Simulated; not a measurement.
# Au6Ge2Sr2, a composed functional: a self-consistent calculation at fixed positions

Program: an electronic-structure code (development build), plane waves with its own PAW datasets. The cell matches entry 4117646 of the Crystallography Open Database, at 0.991 times its volume per atom.

## Input

Lengths are in Å, energies in eV and positions fractional. Keys for the starting density, mixing and convergence are left out.

```yaml
crystal:
  lattice:
    - [6.24424724, 0.0, 0.0]
    - [0.0, 6.24424724, 0.0]
    - [0.0, 0.0, 5.49100588]
  atoms:
    - { symbol: Au, position: [0.0, 0.5, 0.5] }
    - { symbol: Au, position: [0.0, 0.0, 0.5] }
    - { symbol: Au, position: [0.5, 0.0, 0.5] }
    - { symbol: Au, position: [0.5, 0.5, 0.5] }
    - { symbol: Au, position: [0.25, 0.25, 0.82043] }
    - { symbol: Au, position: [0.75, 0.75, 0.17957] }
    - { symbol: Ge, position: [0.25, 0.25, 0.2665] }
    - { symbol: Ge, position: [0.75, 0.75, 0.7335] }
    - { symbol: Sr, position: [0.25, 0.75, 0.0] }
    - { symbol: Sr, position: [0.75, 0.25, 0.0] }
kpoints:
  mp_grid: { grid: [3, 3, 4], shift: [0.5, 0.5, 0.0] }
magnetization:
  spin_polarized: false
scf:
  occupations: { method: fermi_dirac }
  lower_state_search: "off"
hamiltonian:
  pseudopotentials: { kind: paw }
  xc: { exchange: r2scan, correlation: pbesol }
basis:
  ecutwfc: 500
```

## Result

- Free energy: -94810.3945 eV per cell, -9481.0395 eV per atom (its zero depends on the PAW datasets)
- Energy extrapolated to zero smearing: -94810.3489 eV per cell
- Valence electrons: 162
- k-points at the start of the run: 9
- Spin: not polarised

Electrons near each atom are the smooth valence density's integral over a sphere (radii in Å: Au 1.40, Ge 1.40, Sr 1.40). The spheres may overlap, only waves up to 11 Å⁻¹ are summed, and the values aren't ionic charges.

| Atom | Electrons |
|---|---|
| Au 1 | 17.97 |
| Au 2 | 17.97 |
| Au 3 | 17.97 |
| Au 4 | 17.97 |
| Au 5 | 18.01 |
| Au 6 | 18.01 |
| Ge 7 | 13.28 |
| Ge 8 | 13.28 |
| Sr 9 | 7.99 |
| Sr 10 | 7.99 |

Long-wave Fourier components of the smooth valence density, as its integral over the cell times exp(-iG·r), in electrons:

| h k l | d, Å | Re | Im |
|---|---|---|---|
| 0 0 1 | 5.491 | -38.7 | 0.00 |
| 1 1 0 | 4.415 | -40.1 | 0.00 |
| 1 -1 0 | 4.415 | 40.1 | 0.00 |
| 0 1 1 | 4.123 | 3.91 | 0.00 |
| 0 1 -1 | 4.123 | -3.91 | 0.00 |
| 1 0 1 | 4.123 | 3.91 | 0.00 |
| 1 0 -1 | 4.123 | -3.91 | 0.00 |
| 1 1 1 | 3.441 | 1.43 | 0.00 |
| 1 1 -1 | 3.441 | 1.43 | 0.00 |
| 1 -1 1 | 3.441 | -1.43 | 0.00 |
| 1 -1 -1 | 3.441 | -1.43 | 0.00 |
| 0 2 0 | 3.122 | -4.95 | 0.00 |
| 2 0 0 | 3.122 | -4.95 | 0.00 |
| 0 0 2 | 2.745 | 19.8 | 0.00 |

This state isn't known to be the ground state.
